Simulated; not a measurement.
# Mn2S4K4, revPBE: a self-consistent calculation at fixed positions

Program: an electronic-structure code (development build), plane waves with its own PAW datasets. The cell is disordered. It was generated, and needn't be a real material.

## Input

Lengths are in Å, energies in eV and positions fractional. Keys for the starting density, mixing and convergence are left out.

```yaml
crystal:
  lattice:
    - [7.125975, 0.048932, -0.379187]
    - [1.456293, 6.246606, -0.841961]
    - [-0.4846, -0.001816, 7.010087]
  atoms:
    - { symbol: Mn, position: [0.478467, 0.318002, 0.99891] }
    - { symbol: Mn, position: [0.107912, 0.362323, 0.217665] }
    - { symbol: S, position: [0.814119, 0.409163, 0.934966] }
    - { symbol: S, position: [0.504633, 0.933793, 0.807252] }
    - { symbol: S, position: [0.824438, 0.710278, 0.761333] }
    - { symbol: S, position: [0.336394, 0.727819, 0.970016] }
    - { symbol: K, position: [0.065508, 0.023443, 0.70031] }
    - { symbol: K, position: [0.954641, 0.882893, 0.173281] }
    - { symbol: K, position: [0.703484, 0.403601, 0.427421] }
    - { symbol: K, position: [0.449765, 0.960494, 0.366512] }
kpoints:
  mp_grid: { grid: [3, 3, 3], shift: [0.0, 0.5, 0.0] }
magnetization:
  spin_polarized: false
scf:
  occupations: { method: fermi_dirac, width: 0.0765 }
  lower_state_search: "off"
hamiltonian:
  pseudopotentials: { kind: paw }
  xc: revpbe
basis:
  ecutwfc: 420
```

## Result

- Free energy: -17580.5802 eV per cell, -1758.0580 eV per atom (its zero depends on the PAW datasets)
- Energy extrapolated to zero smearing: -17580.3662 eV per cell
- Valence electrons: 90
- k-points at the start of the run: 14
- Spin: not polarised

Electrons near each atom are the smooth valence density's integral over a sphere (radii in Å: Mn 1.40, S 1.32, K 1.40). The spheres may overlap, only waves up to 11 Å⁻¹ are summed, and the values aren't ionic charges.

| Atom | Electrons |
|---|---|
| Mn 1 | 13.89 |
| Mn 2 | 13.88 |
| S 3 | 5.13 |
| S 4 | 5.15 |
| S 5 | 5.18 |
| S 6 | 5.16 |
| K 7 | 7.87 |
| K 8 | 7.86 |
| K 9 | 7.86 |
| K 10 | 7.86 |

Long-wave Fourier components of the smooth valence density, as its integral over the cell times exp(-iG·r), in electrons:

| h k l | d, Å | Re | Im |
|---|---|---|---|
| 0 0 1 | 6.923 | 18.0 | -9.03 |
| 1 0 0 | 6.902 | -1.38 | -1.52 |
| 0 1 0 | 6.237 | -2.01 | -12.1 |
| 1 1 0 | 5.251 | -3.64 | -2.97 |
| 1 0 -1 | 5.126 | 1.87 | -0.01 |
| 0 1 -1 | 4.940 | 2.22 | -14.5 |
| 1 0 1 | 4.680 | -12.6 | -11.4 |
| 1 1 -1 | 4.577 | -0.87 | 5.95 |
| 0 1 1 | 4.378 | -18.7 | 2.63 |
| 1 -1 0 | 4.184 | 2.76 | -9.75 |
| 1 1 1 | 3.877 | 6.23 | 24.1 |
| 1 -1 1 | 3.623 | 15.0 | 2.12 |
| 1 -1 -1 | 3.540 | -2.74 | -6.30 |
| 0 0 2 | 3.462 | -4.64 | 3.55 |

This state isn't known to be the ground state.
